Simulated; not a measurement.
# Cu2ReC6N6, PBE: a self-consistent calculation at fixed positions

Program: an electronic-structure code (development build), plane waves with its own PAW datasets. The cell is disordered. It was generated, and needn't be a real material.

## Input

Lengths are in Å, energies in eV and positions fractional. Keys for the starting density, mixing and convergence are left out.

```yaml
crystal:
  lattice:
    - [6.074747, -0.062846, -0.359338]
    - [0.413308, 6.276415, -0.331795]
    - [0.661292, -2.045035, 7.312551]
  atoms:
    - { symbol: Cu, position: [0.240707, 0.351986, 0.251588] }
    - { symbol: Cu, position: [0.485716, 0.826399, 0.373316] }
    - { symbol: Re, position: [0.853648, 0.586694, 0.598638] }
    - { symbol: C, position: [0.52816, 0.279162, 0.513033] }
    - { symbol: C, position: [0.164165, 0.91921, 0.676238] }
    - { symbol: C, position: [0.661302, 0.651199, 0.983004] }
    - { symbol: C, position: [0.266128, 0.673873, 0.037896] }
    - { symbol: C, position: [0.726322, 0.162958, 0.885459] }
    - { symbol: C, position: [0.964429, 0.894212, 0.969645] }
    - { symbol: "N", position: [0.482665, 0.869485, 0.815314] }
    - { symbol: "N", position: [0.719594, 0.414097, 0.191364] }
    - { symbol: "N", position: [0.349447, 0.28189, 0.884386] }
    - { symbol: "N", position: [0.924882, 0.733463, 0.215881] }
    - { symbol: "N", position: [0.178643, 0.246368, 0.6128] }
    - { symbol: "N", position: [0.844833, 0.070902, 0.567513] }
kpoints:
  mp_grid: { grid: [3, 3, 3], shift: [0.5, 0.5, 0.0] }
magnetization:
  spin_polarized: false
scf:
  occupations: { method: fermi_dirac }
  lower_state_search: "off"
hamiltonian:
  pseudopotentials: { kind: paw }
  xc: pbe
basis:
  ecutwfc: 420
```

## Result

- Free energy: -27860.7182 eV per cell, -1857.3812 eV per atom (its zero depends on the PAW datasets)
- Energy extrapolated to zero smearing: -27860.4630 eV per cell
- Valence electrons: 107
- k-points at the start of the run: 14
- Spin: not polarised

Electrons near each atom are the smooth valence density's integral over a sphere (radii in Å: Cu 1.40, Re 1.40, C 1.06, N 1.02). The spheres may overlap, only waves up to 11 Å⁻¹ are summed, and the values aren't ionic charges.

| Atom | Electrons |
|---|---|
| Cu 1 | 17.74 |
| Cu 2 | 17.76 |
| Re 3 | 12.71 |
| C 4 | 2.91 |
| C 5 | 2.89 |
| C 6 | 2.87 |
| C 7 | 2.89 |
| C 8 | 2.83 |
| C 9 | 2.89 |
| N 10 | 4.12 |
| N 11 | 4.11 |
| N 12 | 4.09 |
| N 13 | 4.10 |
| N 14 | 4.12 |
| N 15 | 4.11 |

Long-wave Fourier components of the smooth valence density, as its integral over the cell times exp(-iG·r), in electrons:

| h k l | d, Å | Re | Im |
|---|---|---|---|
| 0 0 1 | 7.230 | -15.2 | -13.6 |
| 1 0 0 | 6.067 | -9.24 | -5.74 |
| 0 1 0 | 5.968 | -7.87 | 5.86 |
| 0 1 -1 | 5.537 | -1.72 | -15.3 |
| 1 0 1 | 4.775 | -11.8 | 5.91 |
| 1 0 -1 | 4.529 | 16.8 | -13.9 |
| 1 1 0 | 4.417 | -25.6 | -5.97 |
| 1 1 -1 | 4.144 | 9.98 | 3.20 |
| 1 -1 0 | 4.109 | 7.90 | 8.42 |
| 1 -1 1 | 4.038 | 23.5 | -8.24 |
| 0 1 1 | 4.023 | -2.41 | 5.04 |
| 0 1 -2 | 3.642 | 16.5 | -6.25 |
| 0 0 2 | 3.615 | -9.54 | 3.26 |
| 1 1 1 | 3.481 | 12.9 | 22.6 |

This state isn't known to be the ground state.
